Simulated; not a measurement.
# Mg2Si2Ce, PBE: a self-consistent calculation at fixed positions

Program: an electronic-structure code (development build), plane waves with its own PAW datasets. The cell is strained, with displaced atoms. It was generated, and needn't be a real material.

## Input

Lengths are in Å, energies in eV and positions fractional. Keys for the starting density, mixing and convergence are left out.

```yaml
crystal:
  lattice:
    - [4.24537, -0.006543, 0.10643]
    - [-0.006543, 4.275983, -0.076706]
    - [0.144369, -0.104049, 5.544029]
  atoms:
    - { symbol: Mg, position: [0.954032, 0.509468, 0.481135] }
    - { symbol: Mg, position: [0.484414, 0.999502, 0.480162] }
    - { symbol: Si, position: [0.503405, 0.481918, 0.242162] }
    - { symbol: Si, position: [0.475006, 0.527776, 0.778879] }
    - { symbol: Ce, position: [0.014656, 0.001154, 0.006549] }
kpoints:
  mp_grid: { grid: [4, 4, 3], shift: [0.5, 0.0, 0.5] }
magnetization:
  spin_polarized: true
scf:
  occupations: { method: fermi_dirac }
hamiltonian:
  pseudopotentials: { kind: paw }
  xc: pbe
basis:
  ecutwfc: 420
```

## Result

- Free energy: -11695.9448 eV per cell, -2339.1890 eV per atom (its zero depends on the PAW datasets)
- Energy extrapolated to zero smearing: -11695.8392 eV per cell
- Valence electrons: 40
- k-points at the start of the run: 24
- Spin: collinear
- Total spin moment of the cell: about 0.5 μB

Electrons near each atom are the smooth valence density's integral over a sphere (radii in Å: Mg 1.40, Si 1.40, Ce 1.40). The spheres may overlap, only waves up to 11 Å⁻¹ are summed, and the values aren't ionic charges. The spin moments are the program's own, from other spheres that don't overlap.

| Atom | Electrons | Spin moment, μB |
|---|---|---|
| Mg 1 | 9.28 | 0.00 |
| Mg 2 | 9.25 | 0.00 |
| Si 3 | 3.48 | 0.00 |
| Si 4 | 3.33 | -0.01 |
| Ce 5 | 9.30 | 0.50 |

Long-wave Fourier components of the smooth valence density, as its integral over the cell times exp(-iG·r), in electrons:

| h k l | d, Å | Re | Im |
|---|---|---|---|
| 0 0 1 | 5.536 | -8.03 | -2.54 |
| 0 1 0 | 4.274 | 2.87 | 0.60 |
| 1 0 0 | 4.241 | 2.49 | 0.57 |
| 1 0 1 | 3.453 | 5.97 | -2.10 |
| 0 1 -1 | 3.445 | 5.68 | -0.23 |
| 0 1 1 | 3.325 | 4.62 | -0.69 |
| 1 0 -1 | 3.287 | 4.76 | -1.84 |
| 1 -1 0 | 3.013 | -7.14 | -3.31 |
| 1 1 0 | 3.008 | -7.32 | -2.73 |
| 0 0 2 | 2.768 | 15.4 | 3.26 |
| 1 -1 1 | 2.718 | 16.2 | 4.04 |
| 1 1 1 | 2.655 | 16.6 | 3.28 |
| 1 1 -1 | 2.631 | 16.8 | 0.42 |
| 1 -1 -1 | 2.580 | 16.8 | 1.29 |

This state isn't known to be the ground state. An open f shell has many self-consistent states, and a run often ends in a higher one.
